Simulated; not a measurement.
# GeS4Li2, PBE: a self-consistent calculation at fixed positions

Program: an electronic-structure code (development build), plane waves with its own PAW datasets. The cell is a crystal's, with a point defect. It was generated, and needn't be a real material.

## Input

Lengths are in Å, energies in eV and positions fractional. Keys for the starting density, mixing and convergence are left out.

```yaml
crystal:
  lattice:
    - [-3.333786, 3.121288, 3.719932]
    - [3.16993, -3.423343, 3.836575]
    - [3.29918, 3.388738, -3.974872]
  atoms:
    - { symbol: Ge, position: [0.518281, 0.514798, 0.029267] }
    - { symbol: S, position: [0.135242, 0.515518, 0.990555] }
    - { symbol: S, position: [0.463705, 0.459931, 0.610932] }
    - { symbol: S, position: [0.517072, 0.140767, 0.984627] }
    - { symbol: S, position: [0.878918, 0.870525, 0.406183] }
    - { symbol: Li, position: [0.730695, 0.23956, 0.489946] }
    - { symbol: Li, position: [0.252425, 0.74757, 0.501399] }
kpoints:
  mp_grid: { grid: [4, 4, 4], shift: [0.5, 0.0, 0.0] }
magnetization:
  spin_polarized: false
scf:
  occupations: { method: fermi_dirac }
  lower_state_search: "off"
hamiltonian:
  pseudopotentials: { kind: paw }
  xc: pbe
basis:
  ecutwfc: 420
```

## Result

- Free energy: -8315.2463 eV per cell, -1187.8923 eV per atom (its zero depends on the PAW datasets)
- Energy extrapolated to zero smearing: -8315.1227 eV per cell
- Valence electrons: 44
- k-points at the start of the run: 32
- Spin: not polarised

Electrons near each atom are the smooth valence density's integral over a sphere (radii in Å: Ge 1.40, S 1.32, Li 1.40). The spheres may overlap, only waves up to 11 Å⁻¹ are summed, and the values aren't ionic charges.

| Atom | Electrons |
|---|---|
| Ge 1 | 13.65 |
| S 2 | 5.28 |
| S 3 | 5.17 |
| S 4 | 5.30 |
| S 5 | 5.40 |
| Li 6 | 2.80 |
| Li 7 | 2.88 |

Long-wave Fourier components of the smooth valence density, as its integral over the cell times exp(-iG·r), in electrons:

| h k l | d, Å | Re | Im |
|---|---|---|---|
| 0 1 -1 | 5.124 | -15.5 | -1.46 |
| 1 0 -1 | 5.015 | -15.0 | -0.61 |
| 0 1 0 | 4.803 | -14.3 | 0.22 |
| 1 0 0 | 4.737 | -14.3 | 0.54 |
| 1 -1 0 | 4.612 | 9.44 | -0.72 |
| 0 0 1 | 4.551 | 8.51 | -1.20 |
| 1 1 -1 | 3.767 | -0.31 | -0.61 |
| 1 -1 1 | 3.247 | 4.66 | -1.86 |
| 1 -1 -1 | 3.232 | 4.72 | 1.82 |
| 1 1 -2 | 3.034 | 12.7 | 10.1 |
| 0 2 -1 | 2.954 | 12.8 | -7.51 |
| 2 0 -1 | 2.882 | 12.5 | -7.51 |
| 1 1 0 | 2.786 | 12.1 | 5.60 |
| 0 1 -2 | 2.780 | -7.82 | -7.16 |

This state isn't known to be the ground state.
